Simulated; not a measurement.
# Hg2Cs4S4, r2SCAN: a self-consistent calculation at fixed positions

Program: an electronic-structure code (development build), plane waves with its own PAW datasets. The cell is a known structure type with other elements put in, then strained and with its atoms displaced. It was generated, and needn't be a real material.

## Input

Lengths are in Å, energies in eV and positions fractional. Keys for the starting density, mixing and convergence are left out.

```yaml
crystal:
  lattice:
    - [7.980036, 0.016243, 0.045306]
    - [0.020501, 10.160653, -0.058439]
    - [0.026078, -0.026652, 4.589678]
  atoms:
    - { symbol: Hg, position: [0.501175, 0.501587, 0.994173] }
    - { symbol: Hg, position: [0.999851, 0.996618, 0.996602] }
    - { symbol: Cs, position: [0.390882, 0.833225, 0.500134] }
    - { symbol: Cs, position: [0.604186, 0.164534, 0.504379] }
    - { symbol: Cs, position: [0.895157, 0.664079, 0.506463] }
    - { symbol: Cs, position: [0.107906, 0.331661, 0.498907] }
    - { symbol: S, position: [0.229352, 0.596362, 0.993699] }
    - { symbol: S, position: [0.764811, 0.407799, 0.009486] }
    - { symbol: S, position: [0.728743, 0.907104, 0.992646] }
    - { symbol: S, position: [0.267498, 0.093847, 0.010819] }
kpoints:
  mp_grid: { grid: [3, 2, 4], shift: [0.0, 0.5, 0.5] }
magnetization:
  spin_polarized: false
scf:
  occupations: { method: gaussian, width: 0.0555 }
  lower_state_search: "off"
hamiltonian:
  pseudopotentials: { kind: paw }
  xc: r2scan
basis:
  ecutwfc: 500
```

## Result

- Free energy: -54032.9096 eV per cell, -5403.2910 eV per atom (its zero depends on the PAW datasets)
- Energy extrapolated to zero smearing: -54032.9096 eV per cell
- Valence electrons: 100
- k-points at the start of the run: 12
- Spin: not polarised

Electrons near each atom are the smooth valence density's integral over a sphere (radii in Å: Hg 1.40, Cs 1.40, S 1.32). The spheres may overlap, only waves up to 11 Å⁻¹ are summed, and the values aren't ionic charges.

| Atom | Electrons |
|---|---|
| Hg 1 | 18.70 |
| Hg 2 | 18.68 |
| Cs 3 | 6.69 |
| Cs 4 | 6.69 |
| Cs 5 | 6.69 |
| Cs 6 | 6.69 |
| S 7 | 5.29 |
| S 8 | 5.33 |
| S 9 | 5.30 |
| S 10 | 5.30 |

Long-wave Fourier components of the smooth valence density, as its integral over the cell times exp(-iG·r), in electrons:

| h k l | d, Å | Re | Im |
|---|---|---|---|
| 0 1 0 | 10.160 | 0.08 | 0.65 |
| 1 0 0 | 7.980 | -0.10 | -0.14 |
| 1 1 0 | 6.288 | 22.7 | 0.05 |
| 1 -1 0 | 6.263 | 22.5 | -0.60 |
| 0 2 0 | 5.080 | 29.1 | 0.01 |
| 0 0 1 | 4.589 | 28.2 | 1.09 |
| 1 2 0 | 4.293 | -4.78 | 1.40 |
| 1 -2 0 | 4.277 | 4.55 | -0.02 |
| 0 1 -1 | 4.201 | 0.57 | 0.84 |
| 0 1 1 | 4.164 | -0.58 | 0.33 |
| 1 0 1 | 3.998 | -0.35 | 0.11 |
| 2 0 0 | 3.990 | 18.6 | -0.65 |
| 1 0 -1 | 3.959 | 0.19 | 0.51 |
| 1 -1 1 | 3.731 | 34.0 | 0.48 |

This state isn't known to be the ground state.
